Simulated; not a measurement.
# Si2Cr2Ta, PBE: a self-consistent calculation at fixed positions

Program: an electronic-structure code (development build), plane waves with its own PAW datasets. The cell is a known structure type with other elements put in, at an estimated volume. It was generated, and needn't be a real material.

## Input

Lengths are in Å, energies in eV and positions fractional. Keys for the starting density, mixing and convergence are left out.

```yaml
crystal:
  lattice:
    - [0.0, 3.826718, 0.0]
    - [3.826718, 0.0, 0.0]
    - [1.913359, 1.913359, -5.13766]
  atoms:
    - { symbol: Si, position: [0.38631, 0.38631, 0.22738] }
    - { symbol: Si, position: [0.61369, 0.61369, 0.77262] }
    - { symbol: Cr, position: [0.75, 0.25, 0.5] }
    - { symbol: Cr, position: [0.25, 0.75, 0.5] }
    - { symbol: Ta, position: [0.0, 0.0, 0.0] }
kpoints:
  mp_grid: { grid: [5, 5, 4], shift: [0.0, 0.0, 0.0] }
magnetization:
  spin_polarized: false
scf:
  occupations: { method: fermi_dirac }
  lower_state_search: "off"
hamiltonian:
  pseudopotentials: { kind: paw }
  xc: pbe
basis:
  ecutwfc: 420
```

## Result

- Free energy: -17959.4814 eV per cell, -3591.8963 eV per atom (its zero depends on the PAW datasets)
- Energy extrapolated to zero smearing: -17959.3642 eV per cell
- Valence electrons: 49
- k-points at the start of the run: 33
- Spin: not polarised

Electrons near each atom are the smooth valence density's integral over a sphere (radii in Å: Si 1.40, Cr 1.40, Ta 1.40). The spheres may overlap, only waves up to 11 Å⁻¹ are summed, and the values aren't ionic charges.

| Atom | Electrons |
|---|---|
| Si 1 | 3.93 |
| Si 2 | 3.93 |
| Cr 3 | 13.75 |
| Cr 4 | 13.75 |
| Ta 5 | 10.83 |

Long-wave Fourier components of the smooth valence density, as its integral over the cell times exp(-iG·r), in electrons:

| h k l | d, Å | Re | Im |
|---|---|---|---|
| 0 0 1 | 5.138 | -13.4 | 0.00 |
| 0 1 0 | 3.586 | 5.30 | 0.00 |
| 0 1 1 | 3.586 | 5.30 | 0.00 |
| 1 0 0 | 3.586 | 5.30 | 0.00 |
| 1 0 1 | 3.586 | 5.30 | 0.00 |
| 1 1 1 | 2.706 | -10.2 | 0.00 |
| 1 -1 0 | 2.706 | -10.2 | 0.00 |
| 0 0 2 | 2.569 | 20.7 | 0.00 |
| 0 1 2 | 2.552 | 5.89 | 0.00 |
| 0 1 -1 | 2.552 | 5.89 | 0.00 |
| 1 0 2 | 2.552 | 5.89 | 0.00 |
| 1 0 -1 | 2.552 | 5.89 | 0.00 |
| 1 1 0 | 2.394 | 20.5 | 0.00 |
| 1 1 2 | 2.394 | 20.5 | 0.00 |

This state isn't known to be the ground state.
